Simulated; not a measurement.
# O6PtNa2H6, a composed functional: a self-consistent calculation at fixed positions

Program: an electronic-structure code (development build), plane waves with its own PAW datasets. The cell is strained, with displaced atoms. It was generated, and needn't be a real material.

## Input

Lengths are in Å, energies in eV and positions fractional. Keys for the starting density, mixing and convergence are left out.

```yaml
crystal:
  lattice:
    - [2.759542, 4.970634, 0.108018]
    - [-2.895652, 5.049218, 0.303558]
    - [-0.159456, 0.193775, 4.847401]
  atoms:
    - { symbol: O, position: [0.291991, 0.732213, 0.253899] }
    - { symbol: O, position: [0.977216, 0.305345, 0.255751] }
    - { symbol: O, position: [0.7279, 0.97369, 0.255212] }
    - { symbol: O, position: [0.704512, 0.278915, 0.735707] }
    - { symbol: O, position: [0.026544, 0.702675, 0.748639] }
    - { symbol: O, position: [0.271265, 0.025298, 0.747025] }
    - { symbol: Pt, position: [0.998887, 0.004289, 0.000704] }
    - { symbol: Na, position: [0.3353, 0.324924, 0.999237] }
    - { symbol: Na, position: [0.666349, 0.6692, 0.00207] }
    - { symbol: H, position: [0.344058, 0.804065, 0.405314] }
    - { symbol: H, position: [0.850455, 0.343694, 0.402333] }
    - { symbol: H, position: [0.805147, 0.849024, 0.406068] }
    - { symbol: H, position: [0.64752, 0.204463, 0.591831] }
    - { symbol: H, position: [0.147254, 0.656719, 0.597728] }
    - { symbol: H, position: [0.198025, 0.147478, 0.603536] }
kpoints:
  mp_grid: { grid: [4, 4, 4], shift: [0.5, 0.0, 0.0] }
magnetization:
  spin_polarized: false
scf:
  occupations: { method: fermi_dirac, width: 0.0568 }
  lower_state_search: "off"
hamiltonian:
  pseudopotentials: { kind: paw }
  xc: { exchange: { b88: 0.1, slater: 0.9 }, correlation: vwn5 }
basis:
  ecutwfc: 420
```

## Result

- Free energy: -18666.2999 eV per cell, -1244.4200 eV per atom (its zero depends on the PAW datasets)
- Energy extrapolated to zero smearing: -18666.2999 eV per cell
- Valence electrons: 78
- k-points at the start of the run: 32
- Spin: not polarised

Electrons near each atom are the smooth valence density's integral over a sphere (radii in Å: O 0.95, Pt 1.40, Na 1.40, H 0.66). The spheres may overlap, only waves up to 11 Å⁻¹ are summed, and the values aren't ionic charges.

| Atom | Electrons |
|---|---|
| O 1 | 5.83 |
| O 2 | 5.79 |
| O 3 | 5.88 |
| O 4 | 5.81 |
| O 5 | 5.79 |
| O 6 | 5.92 |
| Pt 7 | 17.35 |
| Na 8 | 8.47 |
| Na 9 | 8.49 |
| H 10 | 0.95 |
| H 11 | 1.10 |
| H 12 | 1.19 |
| H 13 | 0.96 |
| H 14 | 1.11 |
| H 15 | 1.31 |

Long-wave Fourier components of the smooth valence density, as its integral over the cell times exp(-iG·r), in electrons:

| h k l | d, Å | Re | Im |
|---|---|---|---|
| 1 1 0 | 4.997 | 12.7 | -0.61 |
| 0 1 0 | 4.965 | 13.4 | -0.35 |
| 1 0 0 | 4.866 | 13.4 | -0.03 |
| 0 0 1 | 4.827 | 25.2 | -0.12 |
| 0 1 1 | 3.643 | 7.81 | -0.15 |
| 1 1 1 | 3.619 | 1.64 | 0.06 |
| 1 0 -1 | 3.458 | 1.79 | -0.16 |
| 1 0 1 | 3.397 | 6.85 | -0.39 |
| 1 1 -1 | 3.341 | 5.62 | -0.69 |
| 0 1 -1 | 3.304 | 1.94 | 0.09 |
| 1 2 0 | 2.899 | 10.5 | 0.33 |
| 2 1 0 | 2.840 | 10.7 | -0.04 |
| 1 -1 0 | 2.822 | 10.5 | -0.46 |
| 1 2 1 | 2.606 | 42.3 | -0.66 |

This state isn't known to be the ground state.
